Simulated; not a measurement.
# AgBi, r2SCAN: a self-consistent calculation at fixed positions

Program: an electronic-structure code (development build), plane waves with its own PAW datasets. The cell is a known structure type with other elements put in, at an estimated volume, with no exact symmetry. It was generated, and needn't be a real material.

## Input

Lengths are in Å, energies in eV and positions fractional. Keys for the starting density, mixing and convergence are left out.

```yaml
crystal:
  lattice:
    - [-0.01411487, 3.06207023, 3.07952545]
    - [3.07151022, -0.0681142, 3.13352376]
    - [3.02799944, 3.07255776, -0.0246024]
  atoms:
    - { symbol: Ag, position: [0.941918, 0.948913, 0.03975] }
    - { symbol: Bi, position: [0.516278, 0.51408, 0.499673] }
kpoints:
  mp_grid: { grid: [5, 5, 5], shift: [0.5, 0.5, 0.0] }
magnetization:
  spin_polarized: false
scf:
  occupations: { method: fermi_dirac }
  lower_state_search: "off"
hamiltonian:
  pseudopotentials: { kind: paw }
  xc: r2scan
basis:
  ecutwfc: 500
```

## Result

- Free energy: -20014.2028 eV per cell, -10007.1014 eV per atom (its zero depends on the PAW datasets)
- Energy extrapolated to zero smearing: -20014.1788 eV per cell
- Valence electrons: 34
- k-points at the start of the run: 63
- Spin: not polarised

Electrons near each atom are the smooth valence density's integral over a sphere (radii in Å: Ag 1.40, Bi 1.40). The spheres may overlap, only waves up to 11 Å⁻¹ are summed, and the values aren't ionic charges.

| Atom | Electrons |
|---|---|
| Ag 1 | 18.00 |
| Bi 2 | 12.75 |

Long-wave Fourier components of the smooth valence density, as its integral over the cell times exp(-iG·r), in electrons:

| h k l | d, Å | Re | Im |
|---|---|---|---|
| 0 1 0 | 3.634 | 4.11 | 5.34 |
| 0 0 1 | 3.566 | 4.37 | -3.51 |
| 1 0 0 | 3.551 | 3.93 | 5.98 |
| 1 1 1 | 3.529 | 3.65 | 7.67 |
| 1 1 0 | 3.118 | 18.0 | 6.74 |
| 1 0 1 | 3.100 | 20.9 | 0.69 |
| 0 1 1 | 3.056 | 20.7 | 0.23 |
| 0 1 -1 | 2.227 | 13.3 | 4.72 |
| 1 -1 0 | 2.197 | 14.6 | 0.34 |
| 1 2 1 | 2.193 | 11.8 | 5.08 |
| 1 0 -1 | 2.173 | 12.7 | 4.86 |
| 2 1 1 | 2.171 | 11.3 | 5.25 |
| 1 1 2 | 2.157 | 14.0 | 0.79 |
| 1 2 0 | 1.897 | 0.36 | 7.65 |

This state isn't known to be the ground state.
